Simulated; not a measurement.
# Cl8Pa2, r2SCAN: a self-consistent calculation at fixed positions

Program: an electronic-structure code (development build), plane waves with its own PAW datasets. The cell is strained, with displaced atoms. It was generated, and needn't be a real material.

## Input

Lengths are in Å, energies in eV and positions fractional. Keys for the starting density, mixing and convergence are left out.

```yaml
crystal:
  lattice:
    - [-4.178851, 4.138135, 3.674758]
    - [4.208576, -4.145769, 3.71659]
    - [4.419903, 4.38682, -3.683306]
  atoms:
    - { symbol: Cl, position: [0.350941, 0.775569, 0.565242] }
    - { symbol: Cl, position: [0.788624, 0.743528, 0.416712] }
    - { symbol: Cl, position: [0.752455, 0.813165, 0.955152] }
    - { symbol: Cl, position: [0.801131, 0.350198, 0.040504] }
    - { symbol: Cl, position: [0.656923, 0.200248, 0.421023] }
    - { symbol: Cl, position: [0.174102, 0.62689, 0.92601] }
    - { symbol: Cl, position: [0.286357, 0.215782, 0.055234] }
    - { symbol: Cl, position: [0.231546, 0.26645, 0.577531] }
    - { symbol: Pa, position: [0.096404, 0.869268, 0.249357] }
    - { symbol: Pa, position: [0.877988, 0.1185, 0.763176] }
kpoints:
  mp_grid: { grid: [3, 3, 3], shift: [0.5, 0.5, 0.0] }
magnetization:
  spin_polarized: false
scf:
  occupations: { method: fermi_dirac }
  lower_state_search: "off"
hamiltonian:
  pseudopotentials: { kind: paw }
  xc: r2scan
basis:
  ecutwfc: 500
```

## Result

- Free energy: -36004.0136 eV per cell, -3600.4014 eV per atom (its zero depends on the PAW datasets)
- Energy extrapolated to zero smearing: -36003.7650 eV per cell
- Valence electrons: 82
- k-points at the start of the run: 14
- Spin: not polarised

Electrons near each atom are the smooth valence density's integral over a sphere (radii in Å: Cl 1.28, Pa 1.40). The spheres may overlap, only waves up to 11 Å⁻¹ are summed, and the values aren't ionic charges.

| Atom | Electrons |
|---|---|
| Cl 1 | 6.21 |
| Cl 2 | 6.28 |
| Cl 3 | 6.33 |
| Cl 4 | 6.30 |
| Cl 5 | 6.20 |
| Cl 6 | 6.24 |
| Cl 7 | 6.24 |
| Cl 8 | 6.24 |
| Pa 9 | 9.56 |
| Pa 10 | 9.54 |

Long-wave Fourier components of the smooth valence density, as its integral over the cell times exp(-iG·r), in electrons:

| h k l | d, Å | Re | Im |
|---|---|---|---|
| 0 0 1 | 6.235 | 2.05 | 0.12 |
| 1 -1 0 | 5.894 | 1.80 | 0.43 |
| 0 1 0 | 5.633 | 10.8 | -0.20 |
| 1 0 -1 | 5.588 | 9.37 | 1.60 |
| 0 1 -1 | 5.588 | -11.8 | -0.84 |
| 1 0 0 | 5.575 | 12.7 | 1.55 |
| 1 -1 -1 | 4.309 | 19.3 | 1.04 |
| 1 -1 1 | 4.257 | -19.6 | -1.92 |
| 1 1 -1 | 3.696 | -2.83 | 0.70 |
| 0 1 1 | 3.482 | 0.60 | -2.00 |
| 1 0 -2 | 3.464 | 3.61 | -2.34 |
| 1 0 1 | 3.455 | 5.47 | 1.25 |
| 0 1 -2 | 3.451 | -0.47 | -1.69 |
| 1 -2 0 | 3.363 | 3.64 | -0.34 |

This state isn't known to be the ground state.
